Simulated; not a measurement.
# GaCo, a composed functional: a self-consistent calculation at fixed positions

Program: an electronic-structure code (development build), plane waves with its own PAW datasets. The cell is strained, with displaced atoms. It was generated, and needn't be a real material.

## Input

Lengths are in Å, energies in eV and positions fractional. Keys for the starting density, mixing and convergence are left out.

```yaml
crystal:
  lattice:
    - [2.823673, -0.01084, 0.014095]
    - [-0.01084, 2.825154, -0.021971]
    - [0.014095, -0.021971, 2.79016]
  atoms:
    - { symbol: Ga, position: [0.520665, 0.436233, 0.563002] }
    - { symbol: Co, position: [0.008033, 0.041178, 0.060756] }
kpoints:
  mp_grid: { grid: [6, 6, 6], shift: [0.0, 0.5, 0.5] }
magnetization:
  spin_polarized: false
scf:
  occupations: { method: fermi_dirac }
  lower_state_search: "off"
hamiltonian:
  pseudopotentials: { kind: paw }
  xc: { exchange: r2scan, correlation: pbe }
basis:
  ecutwfc: 500
```

## Result

- Free energy: -8920.6313 eV per cell, -4460.3157 eV per atom (its zero depends on the PAW datasets)
- Energy extrapolated to zero smearing: -8920.6148 eV per cell
- Valence electrons: 30
- k-points at the start of the run: 108
- Spin: not polarised

Electrons near each atom are the smooth valence density's integral over a sphere (radii in Å: Ga 1.40, Co 1.39). The spheres may overlap, only waves up to 11 Å⁻¹ are summed, and the values aren't ionic charges.

| Atom | Electrons |
|---|---|
| Ga 1 | 12.71 |
| Co 2 | 17.21 |

Long-wave Fourier components of the smooth valence density, as its integral over the cell times exp(-iG·r), in electrons:

| h k l | d, Å | Re | Im |
|---|---|---|---|
| 0 1 0 | 2.825 | 3.77 | -6.65 |
| 1 0 0 | 2.824 | 3.55 | 0.53 |
| 0 0 1 | 2.790 | 3.27 | -1.18 |
| 1 -1 0 | 2.005 | 15.4 | -1.52 |
| 0 1 -1 | 2.001 | 14.3 | 6.12 |
| 1 0 1 | 1.994 | 14.6 | -7.46 |
| 1 1 0 | 1.990 | 15.7 | -1.05 |
| 1 0 -1 | 1.975 | 15.6 | 4.88 |
| 0 1 1 | 1.970 | 14.4 | -5.61 |
| 1 -1 1 | 1.642 | 4.27 | 3.33 |
| 1 1 -1 | 1.623 | 3.23 | -3.02 |
| 1 1 1 | 1.617 | 0.26 | -4.24 |
| 1 -1 -1 | 1.614 | 0.73 | 5.09 |
| 0 2 0 | 1.412 | 9.21 | 0.39 |

This state isn't known to be the ground state.
